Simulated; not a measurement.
# N2Sb2Re6, PBE with spin-orbit coupling: a self-consistent calculation at fixed positions

Program: an electronic-structure code (development build), plane waves with its own PAW datasets. The cell is a known structure type with other elements put in, at an estimated volume. It was generated, and needn't be a real material.

## Input

Lengths are in Å, energies in eV and positions fractional. Keys for the starting density, mixing and convergence are left out.

```yaml
crystal:
  lattice:
    - [0.0, 5.758929, 0.0]
    - [5.758929, 0.0, 0.0]
    - [2.879465, 2.879465, -4.333164]
  atoms:
    - { symbol: "N", position: [0.0, 0.0, 0.0] }
    - { symbol: "N", position: [0.5, 0.5, 0.0] }
    - { symbol: Sb, position: [0.75, 0.25, 0.5] }
    - { symbol: Sb, position: [0.25, 0.75, 0.5] }
    - { symbol: Re, position: [0.685, 0.185, 0.0] }
    - { symbol: Re, position: [0.185, 0.315, 0.0] }
    - { symbol: Re, position: [0.315, 0.815, 0.0] }
    - { symbol: Re, position: [0.815, 0.685, 0.0] }
    - { symbol: Re, position: [0.25, 0.25, 0.5] }
    - { symbol: Re, position: [0.75, 0.75, 0.5] }
kpoints:
  mp_grid: { grid: [4, 4, 4], shift: [0.0, 0.0, 0.0] }
magnetization:
  noncollinear: true
  spin_orbit: true
scf:
  occupations: { method: fermi_dirac }
hamiltonian:
  pseudopotentials: { kind: paw_fr }
  xc: pbe
basis:
  ecutwfc: 420
```

## Result

- Free energy: -79105.1007 eV per cell, -7910.5101 eV per atom (its zero depends on the PAW datasets)
- Energy extrapolated to zero smearing: -79104.9894 eV per cell
- Valence electrons: 130
- k-points at the start of the run: 64 (the crystal's symmetry wasn't imposed)
- Spin: spinor wavefunctions, with every site's spin moment under 0.01 μB

Electrons near each atom are the smooth valence density's integral over a sphere (radii in Å: N 1.02, Sb 1.40, Re 1.40). The spheres may overlap, only waves up to 11 Å⁻¹ are summed, and the values aren't ionic charges.

| Atom | Electrons |
|---|---|
| N 1 | 5.15 |
| N 2 | 5.15 |
| Sb 3 | 13.52 |
| Sb 4 | 13.52 |
| Re 5 | 13.90 |
| Re 6 | 13.90 |
| Re 7 | 13.90 |
| Re 8 | 13.90 |
| Re 9 | 13.72 |
| Re 10 | 13.72 |

Long-wave Fourier components of the smooth valence density, as its integral over the cell times exp(-iG·r), in electrons:

| h k l | d, Å | Re | Im |
|---|---|---|---|
| 0 0 1 | 4.333 | 7.47 | 0.00 |
| 1 -1 0 | 4.072 | 0.37 | 0.00 |
| 1 1 1 | 4.072 | 0.37 | 0.00 |
| 1 1 2 | 2.967 | 2.49 | 0.00 |
| 1 -1 1 | 2.967 | 2.49 | 0.00 |
| 1 -1 -1 | 2.967 | 2.49 | 0.00 |
| 1 1 0 | 2.967 | 2.49 | 0.00 |
| 0 2 1 | 2.880 | 17.5 | 0.00 |
| 2 0 1 | 2.880 | 17.5 | 0.00 |
| 1 2 2 | 2.469 | 17.3 | 0.00 |
| 2 1 2 | 2.469 | -17.3 | 0.00 |
| 1 -2 -1 | 2.469 | -17.3 | 0.00 |
| 2 -1 1 | 2.469 | 17.3 | 0.00 |
| 1 -2 0 | 2.469 | -17.3 | 0.00 |

This state isn't known to be the ground state.
